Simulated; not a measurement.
# WC, PBE with spin-orbit coupling: a self-consistent calculation at fixed positions

Program: an electronic-structure code (development build), plane waves with its own PAW datasets. The cell is strained, with displaced atoms. It was generated, and needn't be a real material.

## Input

Lengths are in Å, energies in eV and positions fractional. Keys for the starting density, mixing and convergence are left out.

```yaml
crystal:
  lattice:
    - [3.01546, 0.106987, 0.092688]
    - [-1.415077, 2.519298, -0.089744]
    - [0.090403, -0.048878, 2.732938]
  atoms:
    - { symbol: W, position: [0.012675, 0.958188, 0.947711], spin: 1, spin_axis: [0.03306, -0.01787, 0.99929] }
    - { symbol: C, position: [0.715353, 0.423336, 0.500486] }
kpoints:
  mp_grid: { grid: [7, 7, 7], shift: [0.5, 0.0, 0.5] }
magnetization:
  noncollinear: true
  spin_orbit: true
scf:
  occupations: { method: methfessel_paxton, width: 0.074 }
hamiltonian:
  pseudopotentials: { kind: paw_fr }
  xc: pbe
basis:
  ecutwfc: 420
```

## Result

- Free energy: -10659.0533 eV per cell, -5329.5266 eV per atom (its zero depends on the PAW datasets)
- Energy extrapolated to zero smearing: -10659.0532 eV per cell
- Valence electrons: 18
- k-points at the start of the run: 343
- Spin: spinor wavefunctions, with every site's spin moment under 0.01 μB

Electrons near each atom are the smooth valence density's integral over a sphere (radii in Å: W 1.40, C 1.06). The spheres may overlap, only waves up to 11 Å⁻¹ are summed, and the values aren't ionic charges.

| Atom | Electrons |
|---|---|
| W 1 | 13.21 |
| C 2 | 4.27 |

Long-wave Fourier components of the smooth valence density, as its integral over the cell times exp(-iG·r), in electrons:

| h k l | d, Å | Re | Im |
|---|---|---|---|
| 0 0 1 | 2.727 | 4.02 | 2.15 |
| 1 0 0 | 2.680 | 5.94 | 1.55 |
| 0 1 0 | 2.567 | 3.98 | 0.71 |
| 1 -1 0 | 2.514 | 5.02 | -3.81 |
| 1 0 1 | 1.950 | 3.79 | -0.25 |
| 1 -1 1 | 1.920 | 3.89 | 1.06 |
| 0 1 -1 | 1.906 | 4.47 | 0.27 |
| 1 0 -1 | 1.876 | 3.36 | -2.38 |
| 0 1 1 | 1.835 | 3.51 | 2.14 |
| 1 -1 -1 | 1.784 | 2.53 | -0.96 |
| 1 1 0 | 1.536 | 2.19 | -0.11 |
| 2 -1 0 | 1.502 | 2.30 | -0.82 |
| 1 -2 0 | 1.442 | 1.53 | -0.54 |
| 0 0 2 | 1.364 | 1.26 | 0.72 |

This state isn't known to be the ground state.
